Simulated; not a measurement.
# Y4C6Li2H2, r2SCAN: a self-consistent calculation at fixed positions

Program: an electronic-structure code (development build), plane waves with its own PAW datasets. The cell is a known structure type with other elements put in, at an estimated volume. It was generated, and needn't be a real material.

## Input

Lengths are in Å, energies in eV and positions fractional. Keys for the starting density, mixing and convergence are left out.

```yaml
crystal:
  lattice:
    - [6.986482, 0.0, 0.0]
    - [0.0, 6.986482, 0.0]
    - [0.0, 0.0, 3.841357]
  atoms:
    - { symbol: "Y", position: [0.18142, 0.68142, 0.5] }
    - { symbol: "Y", position: [0.31858, 0.18142, 0.5] }
    - { symbol: "Y", position: [0.81858, 0.31858, 0.5] }
    - { symbol: "Y", position: [0.68142, 0.81858, 0.5] }
    - { symbol: C, position: [0.63735, 0.13735, 0.0] }
    - { symbol: C, position: [0.86265, 0.63735, 0.0] }
    - { symbol: C, position: [0.36265, 0.86265, 0.0] }
    - { symbol: C, position: [0.13735, 0.36265, 0.0] }
    - { symbol: C, position: [0.0, 0.5, 0.0] }
    - { symbol: C, position: [0.5, 0.0, 0.0] }
    - { symbol: Li, position: [0.0, 0.0, 0.0] }
    - { symbol: Li, position: [0.5, 0.5, 0.0] }
    - { symbol: H, position: [0.0, 0.0, 0.5] }
    - { symbol: H, position: [0.5, 0.5, 0.5] }
kpoints:
  mp_grid: { grid: [3, 3, 5], shift: [0.5, 0.5, 0.0] }
magnetization:
  spin_polarized: false
scf:
  occupations: { method: fermi_dirac }
  lower_state_search: "off"
hamiltonian:
  pseudopotentials: { kind: paw }
  xc: r2scan
basis:
  ecutwfc: 500
```

## Result

- Free energy: -17394.6871 eV per cell, -1242.4777 eV per atom (its zero depends on the PAW datasets)
- Energy extrapolated to zero smearing: -17394.5816 eV per cell
- Valence electrons: 76
- k-points at the start of the run: 9
- Spin: not polarised

Electrons near each atom are the smooth valence density's integral over a sphere (radii in Å: Y 1.40, C 1.06, Li 1.40, H 0.66). The spheres may overlap, only waves up to 11 Å⁻¹ are summed, and the values aren't ionic charges.

| Atom | Electrons |
|---|---|
| Y 1 | 8.88 |
| Y 2 | 8.88 |
| Y 3 | 8.88 |
| Y 4 | 8.88 |
| C 5 | 4.05 |
| C 6 | 4.05 |
| C 7 | 4.05 |
| C 8 | 4.05 |
| C 9 | 4.66 |
| C 10 | 4.66 |
| Li 11 | 2.79 |
| Li 12 | 2.79 |
| H 13 | 0.64 |
| H 14 | 0.64 |

Long-wave Fourier components of the smooth valence density, as its integral over the cell times exp(-iG·r), in electrons:

| h k l | d, Å | Re | Im |
|---|---|---|---|
| 1 1 0 | 4.940 | -11.1 | 0.00 |
| 1 -1 0 | 4.940 | -11.1 | 0.00 |
| 0 0 1 | 3.841 | -6.76 | 0.00 |
| 0 2 0 | 3.493 | -6.95 | 0.00 |
| 2 0 0 | 3.493 | -6.95 | 0.00 |
| 1 2 0 | 3.124 | -7.42 | 0.00 |
| 1 -2 0 | 3.124 | 7.42 | 0.00 |
| 2 1 0 | 3.124 | 7.42 | 0.00 |
| 2 -1 0 | 3.124 | -7.42 | 0.00 |
| 1 1 1 | 3.033 | -2.74 | 0.00 |
| 1 1 -1 | 3.033 | -2.74 | 0.00 |
| 1 -1 1 | 3.033 | -2.74 | 0.00 |
| 1 -1 -1 | 3.033 | -2.74 | 0.00 |
| 0 2 1 | 2.584 | 16.0 | 0.00 |

This state isn't known to be the ground state.
